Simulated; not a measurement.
# Cd2Au2S4Cs2, PBE: a self-consistent calculation at fixed positions

Program: an electronic-structure code (development build), plane waves with its own PAW datasets. The cell is strained, with displaced atoms. It was generated, and needn't be a real material.

## Input

Lengths are in Å, energies in eV and positions fractional. Keys for the starting density, mixing and convergence are left out.

```yaml
crystal:
  lattice:
    - [6.653467, -0.059136, -0.04623]
    - [3.38986, -7.194787, 0.038823]
    - [0.042393, 0.053207, -6.275625]
  atoms:
    - { symbol: Cd, position: [0.74751, 0.005759, 0.500375] }
    - { symbol: Cd, position: [0.233646, 0.991175, 0.520554] }
    - { symbol: Au, position: [0.503538, 0.000426, 0.979034] }
    - { symbol: Au, position: [0.982007, 0.012969, 0.995037] }
    - { symbol: S, position: [0.61246, 0.791497, 0.727391] }
    - { symbol: S, position: [0.877276, 0.222273, 0.704725] }
    - { symbol: S, position: [0.385908, 0.218103, 0.295826] }
    - { symbol: S, position: [0.11483, 0.777562, 0.279378] }
    - { symbol: Cs, position: [0.266508, 0.488187, 0.772854] }
    - { symbol: Cs, position: [0.76971, 0.495472, 0.231814] }
kpoints:
  mp_grid: { grid: [3, 3, 3], shift: [0.0, 0.0, 0.5] }
magnetization:
  spin_polarized: false
scf:
  occupations: { method: fermi_dirac }
  lower_state_search: "off"
hamiltonian:
  pseudopotentials: { kind: paw }
  xc: pbe
basis:
  ecutwfc: 420
```

## Result

- Free energy: -57764.2477 eV per cell, -5776.4248 eV per atom (its zero depends on the PAW datasets)
- Energy extrapolated to zero smearing: -57764.2477 eV per cell
- Valence electrons: 120
- k-points at the start of the run: 14
- Spin: not polarised

Electrons near each atom are the smooth valence density's integral over a sphere (radii in Å: Cd 1.40, Au 1.40, S 1.32, Cs 1.40). The spheres may overlap, only waves up to 11 Å⁻¹ are summed, and the values aren't ionic charges.

| Atom | Electrons |
|---|---|
| Cd 1 | 18.68 |
| Cd 2 | 18.66 |
| Au 3 | 17.97 |
| Au 4 | 17.80 |
| S 5 | 5.50 |
| S 6 | 5.36 |
| S 7 | 5.25 |
| S 8 | 5.25 |
| Cs 9 | 6.68 |
| Cs 10 | 6.68 |

Long-wave Fourier components of the smooth valence density, as its integral over the cell times exp(-iG·r), in electrons:

| h k l | d, Å | Re | Im |
|---|---|---|---|
| 0 1 0 | 7.164 | 61.4 | -1.93 |
| 0 0 1 | 6.274 | -4.95 | 5.05 |
| 1 1 0 | 6.075 | 2.58 | 1.63 |
| 1 0 0 | 5.993 | 1.32 | 2.43 |
| 0 1 -1 | 4.761 | -4.84 | -5.64 |
| 0 1 1 | 4.680 | -4.36 | 4.35 |
| 1 0 1 | 4.377 | -0.23 | -1.04 |
| 1 1 1 | 4.376 | -1.34 | -0.25 |
| 1 1 -1 | 4.353 | -4.40 | 1.16 |
| 1 0 -1 | 4.292 | -2.59 | 4.45 |
| 1 2 0 | 3.913 | 4.15 | -0.25 |
| 1 -1 0 | 3.847 | -0.78 | 2.97 |
| 0 2 0 | 3.582 | 51.6 | -0.49 |
| 1 2 -1 | 3.329 | -23.3 | 0.15 |

This state isn't known to be the ground state.
